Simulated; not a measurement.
# MnO, r2SCANh: a self-consistent calculation at fixed positions

Program: an electronic-structure code (development build), plane waves with its own PAW datasets. The cell is a known structure type with other elements put in, at an estimated volume. It was generated, and needn't be a real material.

## Input

Lengths are in Å, energies in eV and positions fractional. Keys for the starting density, mixing and convergence are left out.

```yaml
crystal:
  lattice:
    - [0.0, 2.059185, 2.059185]
    - [2.059185, 0.0, 2.059185]
    - [2.059185, 2.059185, 0.0]
  atoms:
    - { symbol: Mn, position: [0.0, 0.0, 0.0], spin: 4.5 }
    - { symbol: O, position: [0.5, 0.5, 0.5] }
kpoints:
  mp_grid: { grid: [5, 5, 5], shift: [0, 0, 0] }
magnetization:
  spin_polarized: true
scf:
  occupations: { method: fermi_dirac }
hamiltonian:
  pseudopotentials: { kind: paw }
  xc: r2scanh
basis:
  ecutwfc: 500
```

## Result

The hybrid ran on the mesh above. Its free energy and density were then corrected to a 7×7×7 mesh, by adding the change that an r2SCAN run showed between the two meshes.

- Free energy: -4472.4577 eV per cell, -2236.2288 eV per atom (its zero depends on the PAW datasets)
- Valence electrons: 21
- k-points at the start of the run: 10
- Spin: collinear
- Total spin moment of the cell: about 5.0 μB

Electrons near each atom are the smooth valence density's integral over a sphere (radii in Å: Mn 1.40, O 0.95). The spheres may overlap, only waves up to 11 Å⁻¹ are summed, and the values aren't ionic charges. The spin moments are the program's own, from other spheres that don't overlap.

| Atom | Electrons | Spin moment, μB |
|---|---|---|
| Mn 1 | 14.97 | 4.06 |
| O 2 | 5.92 | 0.31 |

Long-wave Fourier components of the smooth valence density, as its integral over the cell times exp(-iG·r), in electrons:

| h k l | d, Å | Re | Im |
|---|---|---|---|
| 0 0 1 | 2.378 | 5.12 | 0.00 |
| 0 1 0 | 2.378 | 5.12 | 0.00 |
| 1 0 0 | 2.378 | 5.12 | 0.00 |
| 1 1 1 | 2.378 | 5.12 | 0.00 |
| 0 1 1 | 2.059 | 11.1 | 0.00 |
| 1 0 1 | 2.059 | 11.1 | 0.00 |
| 1 1 0 | 2.059 | 11.1 | 0.00 |
| 0 1 -1 | 1.456 | 6.76 | 0.00 |
| 1 0 -1 | 1.456 | 6.76 | 0.00 |
| 1 1 2 | 1.456 | 6.76 | 0.00 |
| 1 -1 0 | 1.456 | 6.76 | 0.00 |
| 1 2 1 | 1.456 | 6.76 | 0.00 |
| 2 1 1 | 1.456 | 6.76 | 0.00 |
| 0 1 2 | 1.242 | 2.67 | 0.00 |

This state isn't known to be the ground state.
